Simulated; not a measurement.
# Nb4Si8Co4, PBE: a self-consistent calculation at fixed positions

Program: an electronic-structure code (development build), plane waves with its own PAW datasets. The cell is a known structure type with other elements put in, then strained and with its atoms displaced. It was generated, and needn't be a real material.

## Input

Lengths are in Å, energies in eV and positions fractional. Keys for the starting density, mixing and convergence are left out.

```yaml
crystal:
  lattice:
    - [6.45065, -0.01675, -0.147542]
    - [-0.008648, 3.424815, 0.000171]
    - [-0.200108, 0.00045, 9.138353]
  atoms:
    - { symbol: Nb, position: [0.133937, 0.246316, 0.123297] }
    - { symbol: Nb, position: [0.341244, 0.718265, 0.628445] }
    - { symbol: Nb, position: [0.625002, 0.268652, 0.373173] }
    - { symbol: Nb, position: [0.861798, 0.773142, 0.872606] }
    - { symbol: Si, position: [0.171245, 0.23982, 0.810665] }
    - { symbol: Si, position: [0.323338, 0.753782, 0.297117] }
    - { symbol: Si, position: [0.66086, 0.219314, 0.6903] }
    - { symbol: Si, position: [0.841697, 0.78675, 0.18569] }
    - { symbol: Si, position: [0.238676, 0.24165, 0.416503] }
    - { symbol: Si, position: [0.249075, 0.743887, 0.898635] }
    - { symbol: Si, position: [0.765631, 0.242245, 0.107047] }
    - { symbol: Si, position: [0.742225, 0.754854, 0.604123] }
    - { symbol: Co, position: [0.000767, 0.219182, 0.617327] }
    - { symbol: Co, position: [0.50693, 0.778371, 0.1216] }
    - { symbol: Co, position: [0.489396, 0.248243, 0.872211] }
    - { symbol: Co, position: [0.016347, 0.75012, 0.376463] }
kpoints:
  mp_grid: { grid: [3, 5, 2], shift: [0.5, 0.5, 0.0] }
magnetization:
  spin_polarized: false
scf:
  occupations: { method: fermi_dirac }
  lower_state_search: "off"
hamiltonian:
  pseudopotentials: { kind: paw }
  xc: pbe
basis:
  ecutwfc: 420
```

## Result

- Free energy: -43794.5426 eV per cell, -2737.1589 eV per atom (its zero depends on the PAW datasets)
- Energy extrapolated to zero smearing: -43794.4004 eV per cell
- Valence electrons: 152
- k-points at the start of the run: 16
- Spin: not polarised

Electrons near each atom are the smooth valence density's integral over a sphere (radii in Å: Nb 1.40, Si 1.40, Co 1.39). The spheres may overlap, only waves up to 11 Å⁻¹ are summed, and the values aren't ionic charges.

| Atom | Electrons |
|---|---|
| Nb 1 | 11.62 |
| Nb 2 | 11.56 |
| Nb 3 | 11.43 |
| Nb 4 | 11.52 |
| Si 5 | 5.23 |
| Si 6 | 4.89 |
| Si 7 | 4.99 |
| Si 8 | 5.17 |
| Si 9 | 4.56 |
| Si 10 | 4.76 |
| Si 11 | 4.82 |
| Si 12 | 4.61 |
| Co 13 | 17.34 |
| Co 14 | 17.29 |
| Co 15 | 17.41 |
| Co 16 | 17.46 |

Long-wave Fourier components of the smooth valence density, as its integral over the cell times exp(-iG·r), in electrons:

| h k l | d, Å | Re | Im |
|---|---|---|---|
| 0 0 1 | 9.131 | -0.23 | 0.51 |
| 1 0 0 | 6.446 | 1.20 | -3.65 |
| 1 0 -1 | 5.381 | -24.0 | 2.19 |
| 1 0 1 | 5.158 | -22.5 | 1.50 |
| 0 0 2 | 4.566 | -3.13 | -0.59 |
| 1 0 -2 | 3.807 | 13.6 | 1.07 |
| 1 0 2 | 3.650 | -9.62 | -1.80 |
| 0 1 0 | 3.425 | 5.06 | -0.17 |
| 2 0 0 | 3.223 | 39.0 | -3.03 |
| 0 1 -1 | 3.207 | -14.9 | 0.21 |
| 0 1 1 | 3.207 | 19.7 | 0.82 |
| 2 0 -1 | 3.083 | 19.2 | 5.68 |
| 0 0 3 | 3.044 | -1.86 | -0.56 |
| 1 -1 0 | 3.031 | 2.19 | 0.56 |

This state isn't known to be the ground state.
